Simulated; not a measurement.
# Lu2Rh4, r2SCAN: a self-consistent calculation at fixed positions

Program: an electronic-structure code (development build), plane waves with its own PAW datasets. The cell is a known structure type with other elements put in, then strained and with its atoms displaced. It was generated, and needn't be a real material.

## Input

Lengths are in Å, energies in eV and positions fractional. Keys for the starting density, mixing and convergence are left out.

```yaml
crystal:
  lattice:
    - [-0.000771, 3.76645, 3.767005]
    - [3.767309, -0.000264, 3.766498]
    - [3.766717, 3.765352, 0.000327]
  atoms:
    - { symbol: Lu, position: [0.941432, 0.066791, 0.023971] }
    - { symbol: Lu, position: [0.253652, 0.248993, 0.179821] }
    - { symbol: Rh, position: [0.584651, 0.635145, 0.58978] }
    - { symbol: Rh, position: [0.082522, 0.599202, 0.62276] }
    - { symbol: Rh, position: [0.650131, 0.667232, 0.078394] }
    - { symbol: Rh, position: [0.570823, 0.127727, 0.618257] }
kpoints:
  mp_grid: { grid: [4, 4, 4], shift: [0.0, 0.0, 0.0] }
magnetization:
  spin_polarized: false
scf:
  occupations: { method: methfessel_paxton, width: 0.012 }
  lower_state_search: "off"
hamiltonian:
  pseudopotentials: { kind: paw }
  xc: r2scan
basis:
  ecutwfc: 500
```

## Result

- Free energy: -55151.4722 eV per cell, -9191.9120 eV per atom (its zero depends on the PAW datasets)
- Energy extrapolated to zero smearing: -55151.4722 eV per cell
- Valence electrons: 118
- k-points at the start of the run: 36
- Spin: not polarised

Electrons near each atom are the smooth valence density's integral over a sphere (radii in Å: Lu 1.40, Rh 1.40). The spheres may overlap, only waves up to 11 Å⁻¹ are summed, and the values aren't ionic charges.

| Atom | Electrons |
|---|---|
| Lu 1 | 22.98 |
| Lu 2 | 22.96 |
| Rh 3 | 16.37 |
| Rh 4 | 16.47 |
| Rh 5 | 16.51 |
| Rh 6 | 16.44 |

Long-wave Fourier components of the smooth valence density, as the integral over the cell of the density times exp(-iG·r), in electrons:

| h k l | d, Å | Re | Im |
|---|---|---|---|
| 1 0 0 | 4.350 | -1.51 | 3.87 |
| 0 1 0 | 4.349 | 1.49 | -8.67 |
| 1 1 1 | 4.349 | -4.24 | -6.27 |
| 0 0 1 | 4.349 | 9.67 | -2.05 |
| 0 1 1 | 3.767 | 2.37 | -18.4 |
| 1 1 0 | 3.767 | -12.1 | -1.14 |
| 1 0 1 | 3.766 | 6.51 | -1.98 |
| 1 -1 0 | 2.664 | 27.1 | 10.5 |
| 1 0 -1 | 2.664 | 28.8 | 5.64 |
| 1 2 1 | 2.664 | 26.0 | -7.44 |
| 2 1 1 | 2.663 | 31.9 | 0.10 |
| 1 1 2 | 2.663 | 25.4 | 7.36 |
| 0 1 -1 | 2.663 | 30.6 | -6.54 |
| 1 -1 -1 | 2.272 | 25.0 | 35.6 |

This state isn't known to be the ground state.
